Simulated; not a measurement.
# Rb2Al2H8, r2SCAN: a self-consistent calculation at fixed positions

Program: an electronic-structure code (development build), plane waves with its own PAW datasets. The cell is a slab in vacuum. It was generated, and needn't be a real material.

## Input

Lengths are in Å, energies in eV and positions fractional. Keys for the starting density, mixing and convergence are left out.

```yaml
crystal:
  lattice:
    - [4.825672, 0.0, 0.0]
    - [0.232118, 6.102612, 0.0]
    - [0.0, 0.0, 12.226081]
  atoms:
    - { symbol: Rb, position: [0.512759, 0.501075, 0.100888] }
    - { symbol: Rb, position: [0.011678, 0.503541, 0.312127] }
    - { symbol: Al, position: [0.006333, 0.988264, 0.10566] }
    - { symbol: Al, position: [0.509352, 0.01194, 0.307729] }
    - { symbol: H, position: [0.225142, 0.999266, 0.226359] }
    - { symbol: H, position: [0.280373, 0.997956, 0.015814] }
    - { symbol: H, position: [0.810811, 0.007508, 0.396116] }
    - { symbol: H, position: [0.73932, 0.002748, 0.192055] }
    - { symbol: H, position: [0.006052, 0.27716, 0.098539] }
    - { symbol: H, position: [0.515187, 0.73812, 0.30714] }
    - { symbol: H, position: [0.01491, 0.723946, 0.10212] }
    - { symbol: H, position: [0.534301, 0.277367, 0.309065] }
kpoints:
  mp_grid: { grid: [4, 3, 1], shift: [0.5, 0.5, 0.0] }
magnetization:
  spin_polarized: false
scf:
  occupations: { method: fermi_dirac }
  lower_state_search: "off"
hamiltonian:
  pseudopotentials: { kind: paw }
  xc: r2scan
basis:
  ecutwfc: 500
```

## Result

- Free energy: -7764.9442 eV per cell, -647.0787 eV per atom (its zero depends on the PAW datasets)
- Energy extrapolated to zero smearing: -7764.9442 eV per cell
- Valence electrons: 32
- k-points at the start of the run: 6
- Spin: not polarised

Electrons near each atom are the smooth valence density's integral over a sphere (radii in Å: Rb 1.40, Al 1.40, H 0.66). The spheres may overlap, only waves up to 11 Å⁻¹ are summed, and the values aren't ionic charges.

| Atom | Electrons |
|---|---|
| Rb 1 | 7.46 |
| Rb 2 | 7.46 |
| Al 3 | 2.35 |
| Al 4 | 2.33 |
| H 5 | 0.73 |
| H 6 | 0.67 |
| H 7 | 0.64 |
| H 8 | 0.75 |
| H 9 | 0.68 |
| H 10 | 0.70 |
| H 11 | 0.72 |
| H 12 | 0.71 |

Long-wave Fourier components of the smooth valence density, as its integral over the cell times exp(-iG·r), in electrons:

| h k l | d, Å | Re | Im |
|---|---|---|---|
| 0 0 1 | 12.226 | 6.38 | -22.7 |
| 0 0 2 | 6.113 | -5.28 | -3.18 |
| 0 1 0 | 6.103 | -6.85 | 0.17 |
| 0 1 1 | 5.460 | -1.53 | 5.65 |
| 0 1 -1 | 5.460 | -1.78 | -5.39 |
| 1 0 0 | 4.822 | 0.33 | 0.21 |
| 1 0 1 | 4.486 | -3.25 | -2.71 |
| 1 0 -1 | 4.486 | -4.48 | -0.24 |
| 0 1 2 | 4.319 | 1.67 | 1.08 |
| 0 1 -2 | 4.319 | 1.43 | -1.17 |
| 0 0 3 | 4.075 | 4.99 | -4.45 |
| 1 1 0 | 3.856 | 0.44 | 0.07 |
| 1 0 2 | 3.786 | -3.12 | 4.28 |
| 1 0 -2 | 3.786 | -2.23 | -5.12 |

This state isn't known to be the ground state.
